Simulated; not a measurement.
# F6Rb2V2, r2SCAN: a self-consistent calculation at fixed positions

Program: an electronic-structure code (development build), plane waves with its own PAW datasets. The cell is a known structure type with other elements put in, at an estimated volume. It was generated, and needn't be a real material.

## Input

Lengths are in Å, energies in eV and positions fractional. Keys for the starting density, mixing and convergence are left out.

```yaml
crystal:
  lattice:
    - [4.2698103, 0.0, 0.0]
    - [0.0, 8.53962061, 0.0]
    - [0.0, 0.0, 4.2698103]
  atoms:
    - { symbol: F, position: [0.5, 0.0, 0.0] }
    - { symbol: F, position: [0.5, 0.5, 0.0] }
    - { symbol: F, position: [0.0, 0.25, 0.0] }
    - { symbol: F, position: [0.0, 0.75, 0.0] }
    - { symbol: F, position: [0.0, 0.0, 0.5] }
    - { symbol: F, position: [0.0, 0.5, 0.5] }
    - { symbol: Rb, position: [0.5, 0.25, 0.5] }
    - { symbol: Rb, position: [0.5, 0.75, 0.5] }
    - { symbol: V, position: [0.0, 0.0, 0.0], spin: 2.0 }
    - { symbol: V, position: [0.0, 0.5, 0.0], spin: -2.0 }
kpoints:
  mp_grid: { grid: [4, 2, 4], shift: [0.0, 0.0, 0.0] }
magnetization:
  spin_polarized: true
scf:
  occupations: { method: cold, width: 0.2421 }
hamiltonian:
  pseudopotentials: { kind: paw }
  xc: r2scan
basis:
  ecutwfc: 500
```

## Result

- Free energy: -17262.0232 eV per cell, -1726.2023 eV per atom (its zero depends on the PAW datasets)
- Energy extrapolated to zero smearing: -17262.0232 eV per cell
- Valence electrons: 86
- k-points at the start of the run: 12
- Spin: collinear
- Total spin moment of the cell: about 0.0 μB

Electrons near each atom are the smooth valence density's integral over a sphere (radii in Å: F 0.96, Rb 1.40, V 1.40). The spheres may overlap, only waves up to 11 Å⁻¹ are summed, and the values aren't ionic charges. The spin moments are the program's own, from other spheres that don't overlap.

| Atom | Electrons | Spin moment, μB |
|---|---|---|
| F 1 | 6.74 | 0.03 |
| F 2 | 6.74 | -0.03 |
| F 3 | 6.74 | 0.00 |
| F 4 | 6.74 | 0.00 |
| F 5 | 6.74 | 0.03 |
| F 6 | 6.74 | -0.03 |
| Rb 7 | 7.46 | 0.00 |
| Rb 8 | 7.46 | 0.00 |
| V 9 | 12.01 | 2.32 |
| V 10 | 12.01 | -2.32 |

Long-wave Fourier components of the smooth valence density, as its integral over the cell times exp(-iG·r), in electrons:

| h k l | d, Å | Re | Im |
|---|---|---|---|
| 0 2 0 | 4.270 | 21.0 | 0.00 |
| 0 0 1 | 4.270 | 21.0 | 0.00 |
| 1 0 0 | 4.270 | 21.0 | 0.00 |
| 0 2 1 | 3.019 | 14.1 | 0.00 |
| 0 2 -1 | 3.019 | 14.1 | 0.00 |
| 1 2 0 | 3.019 | 14.1 | 0.00 |
| 1 -2 0 | 3.019 | 14.1 | 0.00 |
| 1 0 1 | 3.019 | 14.1 | 0.00 |
| 1 0 -1 | 3.019 | 14.1 | 0.00 |
| 1 2 1 | 2.465 | -20.9 | 0.00 |
| 1 2 -1 | 2.465 | -20.9 | 0.00 |
| 1 -2 1 | 2.465 | -20.9 | 0.00 |
| 1 -2 -1 | 2.465 | -20.9 | 0.00 |
| 0 4 0 | 2.135 | 42.7 | 0.00 |

This state isn't known to be the ground state.
